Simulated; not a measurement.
# Ni2PrSi2, r2SCAN: a self-consistent calculation at fixed positions

Program: an electronic-structure code (development build), plane waves with its own PAW datasets. The cell is a known structure type with other elements put in, at an estimated volume. It was generated, and needn't be a real material.

## Input

Lengths are in Å, energies in eV and positions fractional. Keys for the starting density, mixing and convergence are left out.

```yaml
crystal:
  lattice:
    - [0.0, 4.014173, 0.0]
    - [4.014173, 0.0, 0.0]
    - [2.007086, 2.007086, -4.837697]
  atoms:
    - { symbol: Ni, position: [0.75, 0.25, 0.5] }
    - { symbol: Ni, position: [0.25, 0.75, 0.5] }
    - { symbol: Pr, position: [0.0, 0.0, 0.0] }
    - { symbol: Si, position: [0.372, 0.372, 0.256] }
    - { symbol: Si, position: [0.628, 0.628, 0.744] }
kpoints:
  mp_grid: { grid: [5, 5, 4], shift: [0.0, 0.0, 0.0] }
magnetization:
  spin_polarized: false
scf:
  occupations: { method: tetrahedron }
  lower_state_search: standard
hamiltonian:
  pseudopotentials: { kind: paw }
  xc: r2scan
basis:
  ecutwfc: 500
```

## Result

- Free energy: -19920.1805 eV per cell, -3984.0361 eV per atom (its zero depends on the PAW datasets)
- Valence electrons: 57
- k-points at the start of the run: 33
- Spin: not polarised

Electrons near each atom are the smooth valence density's integral over a sphere (radii in Å: Ni 1.38, Pr 1.40, Si 1.40). The spheres may overlap, only waves up to 11 Å⁻¹ are summed, and the values aren't ionic charges.

| Atom | Electrons |
|---|---|
| Ni 1 | 17.93 |
| Ni 2 | 17.93 |
| Pr 3 | 10.43 |
| Si 4 | 3.69 |
| Si 5 | 3.69 |

Long-wave Fourier components of the smooth valence density, as its integral over the cell times exp(-iG·r), in electrons:

| h k l | d, Å | Re | Im |
|---|---|---|---|
| 0 0 1 | 4.838 | -23.2 | 0.00 |
| 0 1 1 | 3.708 | 4.76 | 0.00 |
| 1 0 1 | 3.708 | 4.76 | 0.00 |
| 0 1 0 | 3.708 | 4.76 | 0.00 |
| 1 0 0 | 3.708 | 4.76 | 0.00 |
| 1 1 1 | 2.838 | -19.7 | 0.00 |
| 1 -1 0 | 2.838 | -19.8 | 0.00 |
| 0 1 2 | 2.514 | 4.92 | 0.00 |
| 1 0 2 | 2.514 | 4.92 | 0.00 |
| 0 1 -1 | 2.514 | 4.92 | 0.00 |
| 1 0 -1 | 2.514 | 4.92 | 0.00 |
| 1 1 2 | 2.448 | 28.2 | 0.00 |
| 1 1 0 | 2.448 | 28.2 | 0.00 |
| 1 -1 1 | 2.448 | 28.2 | 0.00 |

This state isn't known to be the ground state.
